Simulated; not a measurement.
# Si2CeLu2, PBE: a self-consistent calculation at fixed positions

Program: an electronic-structure code (development build), plane waves with its own PAW datasets. The cell is a known structure type with other elements put in, then strained and with its atoms displaced. It was generated, and needn't be a real material.

## Input

Lengths are in Å, energies in eV and positions fractional. Keys for the starting density, mixing and convergence are left out.

```yaml
crystal:
  lattice:
    - [-0.041045, 4.32473, -0.007631]
    - [4.333984, -0.041045, 0.031797]
    - [2.107205, 2.151265, -5.367908]
  atoms:
    - { symbol: Si, position: [0.37221, 0.362487, 0.244921] }
    - { symbol: Si, position: [0.627046, 0.621011, 0.751067] }
    - { symbol: Ce, position: [0.982894, 0.996554, 0.012455] }
    - { symbol: Lu, position: [0.746909, 0.228711, 0.512398] }
    - { symbol: Lu, position: [0.242365, 0.749029, 0.49858] }
kpoints:
  mp_grid: { grid: [5, 5, 4], shift: [0.5, 0.0, 0.5] }
magnetization:
  spin_polarized: false
scf:
  occupations: { method: fermi_dirac }
  lower_state_search: "off"
hamiltonian:
  pseudopotentials: { kind: paw }
  xc: pbe
basis:
  ecutwfc: 420
```

## Result

- Free energy: -37312.3196 eV per cell, -7462.4639 eV per atom (its zero depends on the PAW datasets)
- Energy extrapolated to zero smearing: -37312.1829 eV per cell
- Valence electrons: 70
- k-points at the start of the run: 50
- Spin: not polarised

Electrons near each atom are the smooth valence density's integral over a sphere (radii in Å: Si 1.40, Ce 1.40, Lu 1.40). The spheres may overlap, only waves up to 11 Å⁻¹ are summed, and the values aren't ionic charges.

| Atom | Electrons |
|---|---|
| Si 1 | 3.71 |
| Si 2 | 3.77 |
| Ce 3 | 9.33 |
| Lu 4 | 23.44 |
| Lu 5 | 23.44 |

Long-wave Fourier components of the smooth valence density, as its integral over the cell times exp(-iG·r), in electrons:

| h k l | d, Å | Re | Im |
|---|---|---|---|
| 0 0 1 | 5.380 | -35.0 | 0.83 |
| 0 1 0 | 4.040 | 6.53 | 0.17 |
| 1 0 1 | 4.017 | 1.45 | 0.16 |
| 1 0 0 | 4.008 | 4.45 | 0.75 |
| 0 1 1 | 3.999 | 2.90 | -0.61 |
| 1 -1 0 | 3.090 | -27.7 | 1.56 |
| 1 1 1 | 3.032 | -27.6 | -2.00 |
| 0 1 -1 | 2.783 | 1.82 | 0.09 |
| 1 0 2 | 2.765 | 8.47 | -0.28 |
| 1 0 -1 | 2.756 | 6.07 | 0.77 |
| 0 1 2 | 2.743 | 4.27 | -0.42 |
| 1 -1 1 | 2.694 | 35.4 | -2.22 |
| 0 0 2 | 2.690 | 33.9 | -2.84 |
| 1 -1 -1 | 2.665 | 35.4 | 0.53 |

This state isn't known to be the ground state.
